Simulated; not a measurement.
# KNiF6Cs2, r2SCAN +U: a self-consistent calculation at fixed positions

Program: an electronic-structure code (development build), plane waves with its own PAW datasets. The cell is a known structure type with other elements put in, at an estimated volume. It was generated, and needn't be a real material.

## Input

Lengths are in Å, energies in eV and positions fractional. Keys for the starting density, mixing and convergence are left out.

```yaml
crystal:
  lattice:
    - [0.0, 4.4357, 4.4357]
    - [4.4357, 0.0, 4.4357]
    - [4.4357, 4.4357, 0.0]
  atoms:
    - { symbol: K, position: [0.5, 0.5, 0.5] }
    - { symbol: Ni, position: [0.0, 0.0, 0.0], spin: 2.0 }
    - { symbol: F, position: [0.785, 0.215, 0.215] }
    - { symbol: F, position: [0.215, 0.785, 0.215] }
    - { symbol: F, position: [0.215, 0.785, 0.785] }
    - { symbol: F, position: [0.785, 0.215, 0.785] }
    - { symbol: F, position: [0.215, 0.215, 0.785] }
    - { symbol: F, position: [0.785, 0.785, 0.215] }
    - { symbol: Cs, position: [0.25, 0.25, 0.25] }
    - { symbol: Cs, position: [0.75, 0.75, 0.75] }
kpoints:
  mp_grid: { grid: [4, 4, 4], shift: [0.0, 0.0, 0.0] }
magnetization:
  spin_polarized: true
scf:
  occupations: { method: methfessel_paxton, width: 0.0407 }
hamiltonian:
  pseudopotentials: { kind: paw }
  xc: r2scan
  hubbard:
    projectors: atomic
    sites: [{ species: Ni, l: d, u_eff: 1.35 }]
    double_counting: amf
basis:
  ecutwfc: 500
```

## Result

- Free energy: -23627.9808 eV per cell, -2362.7981 eV per atom (its zero depends on the PAW datasets)
- Energy extrapolated to zero smearing: -23627.9808 eV per cell
- Valence electrons: 87
- k-points at the start of the run: 36 (the crystal's symmetry wasn't imposed)
- Spin: collinear
- Total spin moment of the cell: about 1.0 μB

Electrons near each atom are the smooth valence density's integral over a sphere (radii in Å: K 1.40, Ni 1.38, F 0.96, Cs 1.40). The spheres may overlap, only waves up to 11 Å⁻¹ are summed, and the values aren't ionic charges. The spin moments are the program's own, from other spheres that don't overlap.

| Atom | Electrons | Spin moment, μB |
|---|---|---|
| K 1 | 7.93 | 0.00 |
| Ni 2 | 18.20 | 0.85 |
| F 3 | 6.74 | 0.05 |
| F 4 | 6.70 | -0.04 |
| F 5 | 6.74 | 0.05 |
| F 6 | 6.70 | -0.04 |
| F 7 | 6.74 | 0.05 |
| F 8 | 6.74 | 0.05 |
| Cs 9 | 6.69 | 0.00 |
| Cs 10 | 6.69 | 0.00 |

Eigenvalues of the Hubbard occupation matrices (spin up; spin down):

- Ni 2 3d: 0.47 1.00 1.00 1.00 1.00; 0.32 0.37 1.00 1.00 1.00

Long-wave Fourier components of the smooth valence density, as its integral over the cell times exp(-iG·r), in electrons:

| h k l | d, Å | Re | Im |
|---|---|---|---|
| 0 0 1 | 5.122 | 17.3 | 0.00 |
| 0 1 0 | 5.122 | 17.3 | 0.00 |
| 1 0 0 | 5.122 | 17.3 | 0.00 |
| 1 1 1 | 5.122 | 17.3 | 0.00 |
| 0 1 1 | 4.436 | 25.2 | 0.00 |
| 1 0 1 | 4.436 | 25.4 | 0.00 |
| 1 1 0 | 4.436 | 25.2 | 0.00 |
| 1 2 1 | 3.136 | 16.0 | 0.00 |
| 2 1 1 | 3.136 | 16.2 | 0.00 |
| 0 1 -1 | 3.136 | 16.2 | 0.00 |
| 1 0 -1 | 3.136 | 16.0 | 0.00 |
| 1 1 2 | 3.136 | 16.2 | 0.00 |
| 1 -1 0 | 3.136 | 16.2 | 0.00 |
| 0 1 2 | 2.675 | 6.15 | 0.00 |

This state isn't known to be the ground state.
